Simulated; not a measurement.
# Sb6Cu2Hf4, a composed functional: a self-consistent calculation at fixed positions

Program: an electronic-structure code (development build), plane waves with its own PAW datasets. The cell is a slab in vacuum. It was generated, and needn't be a real material.

## Input

Lengths are in Å, energies in eV and positions fractional. Keys for the starting density, mixing and convergence are left out.

```yaml
crystal:
  lattice:
    - [8.667835, 0.0, 0.0]
    - [-0.190786, -3.898496, 0.0]
    - [0.0, 0.0, 20.114638]
  atoms:
    - { symbol: Sb, position: [0.989078, 0.495695, 0.051394] }
    - { symbol: Sb, position: [0.002262, 0.472765, 0.245782] }
    - { symbol: Cu, position: [0.994965, 0.963766, 0.15555] }
    - { symbol: Cu, position: [0.98816, 0.959208, 0.342976] }
    - { symbol: Hf, position: [0.721667, 0.471593, 0.143736] }
    - { symbol: Hf, position: [0.738103, 0.44311, 0.341693] }
    - { symbol: Hf, position: [0.256261, 0.009809, 0.054777] }
    - { symbol: Hf, position: [0.259011, 0.977789, 0.245539] }
    - { symbol: Sb, position: [0.378679, 0.502941, 0.148526] }
    - { symbol: Sb, position: [0.382394, 0.483309, 0.347362] }
    - { symbol: Sb, position: [0.631862, 0.008509, 0.047031] }
    - { symbol: Sb, position: [0.615322, 0.993242, 0.252969] }
kpoints:
  mp_grid: { grid: [2, 5, 1], shift: [0.5, 0.0, 0.0] }
magnetization:
  spin_polarized: false
scf:
  occupations: { method: fermi_dirac }
  lower_state_search: "off"
hamiltonian:
  pseudopotentials: { kind: paw }
  xc:
    exchange: { pbe: { weight: 1.0, kappa: 0.567, mu: 0.1967 } }
    correlation: pbesol
basis:
  ecutwfc: 420
```

## Result

- Free energy: -114828.1689 eV per cell, -9569.0141 eV per atom (its zero depends on the PAW datasets)
- Energy extrapolated to zero smearing: -114828.0092 eV per cell
- Valence electrons: 232
- k-points at the start of the run: 5
- Spin: not polarised

Electrons near each atom are the smooth valence density's integral over a sphere (radii in Å: Sb 1.40, Cu 1.40, Hf 1.40). The spheres may overlap, only waves up to 11 Å⁻¹ are summed, and the values aren't ionic charges.

| Atom | Electrons |
|---|---|
| Sb 1 | 13.10 |
| Sb 2 | 13.28 |
| Cu 3 | 18.52 |
| Cu 4 | 18.30 |
| Hf 5 | 23.93 |
| Hf 6 | 23.80 |
| Hf 7 | 23.78 |
| Hf 8 | 23.92 |
| Sb 9 | 13.28 |
| Sb 10 | 13.05 |
| Sb 11 | 13.12 |
| Sb 12 | 13.27 |

Long-wave Fourier components of the smooth valence density, as its integral over the cell times exp(-iG·r), in electrons:

| h k l | d, Å | Re | Im |
|---|---|---|---|
| 0 0 1 | 20.115 | 55.5 | -170 |
| 0 0 2 | 10.057 | -49.9 | -35.7 |
| 1 0 0 | 8.658 | 15.7 | 2.82 |
| 1 0 1 | 7.952 | 7.24 | -24.4 |
| 1 0 -1 | 7.952 | -3.00 | 0.42 |
| 0 0 3 | 6.705 | 27.8 | -19.9 |
| 1 0 2 | 6.561 | -16.0 | -5.45 |
| 1 0 -2 | 6.561 | 5.14 | -3.28 |
| 1 0 3 | 5.301 | 12.1 | -0.40 |
| 1 0 -3 | 5.301 | -9.15 | 0.65 |
| 0 0 4 | 5.029 | -19.8 | -49.6 |
| 1 0 4 | 4.348 | -6.86 | -36.5 |
| 1 0 -4 | 4.348 | -1.19 | -33.7 |
| 2 0 0 | 4.329 | -24.2 | -1.64 |

This state isn't known to be the ground state.
